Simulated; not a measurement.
# Mo2Al2B2, PBE: a self-consistent calculation at fixed positions

Program: an electronic-structure code (development build), plane waves with its own PAW datasets. The cell is disordered. It was generated, and needn't be a real material.

## Input

Lengths are in Å, energies in eV and positions fractional. Keys for the starting density, mixing and convergence are left out.

```yaml
crystal:
  lattice:
    - [4.620707, -0.468997, 0.530099]
    - [-0.142753, 3.765675, 1.233294]
    - [0.227396, -0.377474, 4.319422]
  atoms:
    - { symbol: Mo, position: [0.957165, 0.907101, 0.468287] }
    - { symbol: Mo, position: [0.57451, 0.043535, 0.947772] }
    - { symbol: Al, position: [0.67092, 0.4502, 0.289447] }
    - { symbol: Al, position: [0.200317, 0.507477, 0.161673] }
    - { symbol: B, position: [0.305881, 0.410437, 0.658246] }
    - { symbol: B, position: [0.086513, 0.996576, 0.924996] }
kpoints:
  mp_grid: { grid: [4, 5, 4], shift: [0.0, 0.5, 0.0] }
magnetization:
  spin_polarized: true
  magnetic_field: 210.27
scf:
  occupations: { method: fermi_dirac }
hamiltonian:
  pseudopotentials: { kind: paw }
  xc: pbe
basis:
  ecutwfc: 420
```

## Result

- Free energy: -11295.3772 eV per cell, -1882.5629 eV per atom (its zero depends on the PAW datasets)
- Energy extrapolated to zero smearing: -11295.3191 eV per cell
- Valence electrons: 40
- k-points at the start of the run: 42
- Spin: collinear
- Total spin moment of the cell: about 0.1 μB

Electrons near each atom are the smooth valence density's integral over a sphere (radii in Å: Mo 1.40, Al 1.40, B 1.15). The spheres may overlap, only waves up to 11 Å⁻¹ are summed, and the values aren't ionic charges. The spin moments are the program's own, from other spheres that don't overlap.

| Atom | Electrons | Spin moment, μB |
|---|---|---|
| Mo 1 | 12.91 | 0.03 |
| Mo 2 | 12.88 | 0.01 |
| Al 3 | 2.91 | 0.00 |
| Al 4 | 3.03 | 0.00 |
| B 5 | 2.82 | 0.00 |
| B 6 | 3.06 | 0.00 |

Long-wave Fourier components of the smooth valence density, as the integral over the cell of the density times exp(-iG·r), in electrons:

| h k l | d, Å | Re | Im |
|---|---|---|---|
| 1 0 0 | 4.558 | 1.59 | 4.42 |
| 0 0 1 | 4.144 | 0.69 | 1.35 |
| 0 1 0 | 3.825 | 15.3 | 1.43 |
| 1 0 1 | 3.428 | -13.0 | -2.96 |
| 0 1 1 | 3.236 | 4.82 | -3.93 |
| 1 -1 0 | 3.156 | 2.09 | -0.86 |
| 1 0 -1 | 2.799 | -12.1 | 4.20 |
| 1 1 0 | 2.747 | 0.51 | 10.7 |
| 1 1 1 | 2.688 | -9.23 | -4.00 |
| 1 -1 -1 | 2.592 | -10.7 | 4.56 |
| 0 1 -1 | 2.519 | 0.28 | -5.62 |
| 1 -1 1 | 2.437 | -11.8 | 0.16 |
| 2 0 0 | 2.279 | 7.76 | -1.74 |
| 2 0 1 | 2.192 | 0.85 | -7.45 |

This state isn't known to be the ground state.
